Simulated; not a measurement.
# Y4Na4O8, PBE: a self-consistent calculation at fixed positions

Program: an electronic-structure code (development build), plane waves with its own PAW datasets. The cell matches entry 2106965 of the Crystallography Open Database, at 1.048 times its volume per atom.

## Input

Lengths are in Å, energies in eV and positions fractional. Keys for the starting density, mixing and convergence are left out.

```yaml
crystal:
  lattice:
    - [-0.070841, 6.694043, 3.361466]
    - [5.00302, 0.0, 3.361466]
    - [5.144702, 0.0, -3.361466]
  atoms:
    - { symbol: "Y", position: [0.624, 0.688, 0.062] }
    - { symbol: "Y", position: [0.376, 0.312, 0.938] }
    - { symbol: Na, position: [0.124, 0.438, 0.312] }
    - { symbol: Na, position: [0.876, 0.562, 0.688] }
    - { symbol: "Y", position: [0.092, 0.954, 0.796] }
    - { symbol: "Y", position: [0.908, 0.046, 0.204] }
    - { symbol: O, position: [0.624, 0.938, 0.272] }
    - { symbol: O, position: [0.624, 0.438, 0.852] }
    - { symbol: O, position: [0.376, 0.062, 0.728] }
    - { symbol: O, position: [0.376, 0.562, 0.148] }
    - { symbol: Na, position: [0.624, 0.188, 0.562] }
    - { symbol: Na, position: [0.376, 0.812, 0.438] }
    - { symbol: O, position: [0.125, 0.1685, 0.0435] }
    - { symbol: O, position: [0.125, 0.7065, 0.5815] }
    - { symbol: O, position: [0.875, 0.8315, 0.9565] }
    - { symbol: O, position: [0.875, 0.2935, 0.4185] }
kpoints:
  mp_grid: { grid: [3, 4, 4], shift: [0.5, 0.0, 0.5] }
magnetization:
  spin_polarized: false
scf:
  occupations: { method: fermi_dirac }
  lower_state_search: "off"
hamiltonian:
  pseudopotentials: { kind: paw }
  xc: pbe
basis:
  ecutwfc: 420
```

## Result

- Free energy: -25904.3428 eV per cell, -1619.0214 eV per atom (its zero depends on the PAW datasets)
- Energy extrapolated to zero smearing: -25904.3428 eV per cell
- Valence electrons: 128
- k-points at the start of the run: 24
- Spin: not polarised

Electrons near each atom are the smooth valence density's integral over a sphere (radii in Å: Y 1.40, Na 1.40, O 0.95). The spheres may overlap, only waves up to 11 Å⁻¹ are summed, and the values aren't ionic charges.

| Atom | Electrons |
|---|---|
| Y 1 | 9.00 |
| Y 2 | 9.00 |
| Na 3 | 8.40 |
| Na 4 | 8.40 |
| Y 5 | 9.02 |
| Y 6 | 9.02 |
| O 7 | 5.65 |
| O 8 | 5.65 |
| O 9 | 5.65 |
| O 10 | 5.65 |
| Na 11 | 8.39 |
| Na 12 | 8.39 |
| O 13 | 5.68 |
| O 14 | 5.68 |
| O 15 | 5.68 |
| O 16 | 5.68 |

Long-wave Fourier components of the smooth valence density, as its integral over the cell times exp(-iG·r), in electrons:

| h k l | d, Å | Re | Im |
|---|---|---|---|
| 1 0 0 | 6.694 | 2.09 | 0.00 |
| 0 0 1 | 5.213 | 5.38 | 0.00 |
| 1 0 -1 | 5.213 | -5.38 | 0.00 |
| 0 1 0 | 5.127 | 3.26 | 0.00 |
| 1 1 0 | 5.127 | 3.26 | 0.00 |
| 1 1 1 | 4.043 | -2.23 | 0.00 |
| 1 -1 -1 | 4.043 | 2.23 | 0.00 |
| 1 0 1 | 3.504 | -2.67 | 0.00 |
| 2 0 -1 | 3.504 | 2.67 | 0.00 |
| 1 -1 0 | 3.478 | 1.56 | 0.00 |
| 2 1 0 | 3.478 | 1.56 | 0.00 |
| 2 0 0 | 3.347 | 5.54 | 0.00 |
| 0 1 -1 | 3.004 | -1.17 | 0.00 |
| 2 1 -1 | 3.004 | 1.17 | 0.00 |

This state isn't known to be the ground state.
